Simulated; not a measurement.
# La3In, a composed functional: a self-consistent calculation at fixed positions

Program: an electronic-structure code (development build), plane waves with its own PAW datasets. The cell is strained, with displaced atoms. It was generated, and needn't be a real material.

## Input

Lengths are in Å, energies in eV and positions fractional. Keys for the starting density, mixing and convergence are left out.

```yaml
crystal:
  lattice:
    - [5.038359, 0.04927, 0.000164]
    - [0.04927, 5.030471, -0.022969]
    - [0.000164, -0.022969, 4.980554]
  atoms:
    - { symbol: La, position: [0.963531, 0.489332, 0.53497] }
    - { symbol: La, position: [0.481238, 0.98159, 0.490577] }
    - { symbol: La, position: [0.483001, 0.462442, 0.971124] }
    - { symbol: In, position: [0.015746, 0.984528, 0.042565] }
kpoints:
  mp_grid: { grid: [4, 4, 4], shift: [0.0, 0.0, 0.5] }
magnetization:
  spin_polarized: false
scf:
  occupations: { method: fermi_dirac, width: 0.0559 }
  lower_state_search: "off"
hamiltonian:
  pseudopotentials: { kind: paw }
  xc:
    exchange: { pbe: { weight: 1.0, kappa: 0.582, mu: 0.2285 } }
    correlation: pbe
basis:
  ecutwfc: 420
```

## Result

- Free energy: -24354.8250 eV per cell, -6088.7063 eV per atom (its zero depends on the PAW datasets)
- Energy extrapolated to zero smearing: -24354.7931 eV per cell
- Valence electrons: 46
- k-points at the start of the run: 32
- Spin: not polarised

Electrons near each atom are the smooth valence density's integral over a sphere (radii in Å: La 1.40, In 1.40). The spheres may overlap, only waves up to 11 Å⁻¹ are summed, and the values aren't ionic charges.

| Atom | Electrons |
|---|---|
| La 1 | 8.32 |
| La 2 | 8.32 |
| La 3 | 8.33 |
| In 4 | 11.52 |

Long-wave Fourier components of the smooth valence density, as its integral over the cell times exp(-iG·r), in electrons:

| h k l | d, Å | Re | Im |
|---|---|---|---|
| 1 0 0 | 5.038 | 2.99 | -1.03 |
| 0 1 0 | 5.030 | 3.27 | -0.36 |
| 0 0 1 | 4.980 | 2.82 | -0.28 |
| 1 1 0 | 3.595 | 3.65 | -0.99 |
| 0 1 -1 | 3.555 | 2.81 | 4.00 |
| 1 0 1 | 3.542 | 3.14 | -3.72 |
| 1 0 -1 | 3.541 | 3.97 | -0.07 |
| 1 -1 0 | 3.525 | 3.47 | -3.17 |
| 0 1 1 | 3.523 | 3.93 | -5.17 |
| 1 1 -1 | 2.924 | 17.8 | 5.05 |
| 1 1 1 | 2.906 | 17.6 | 1.28 |
| 1 -1 1 | 2.886 | 17.5 | -3.03 |
| 1 -1 -1 | 2.868 | 17.7 | 0.55 |
| 2 0 0 | 2.519 | 14.1 | 1.22 |

This state isn't known to be the ground state.
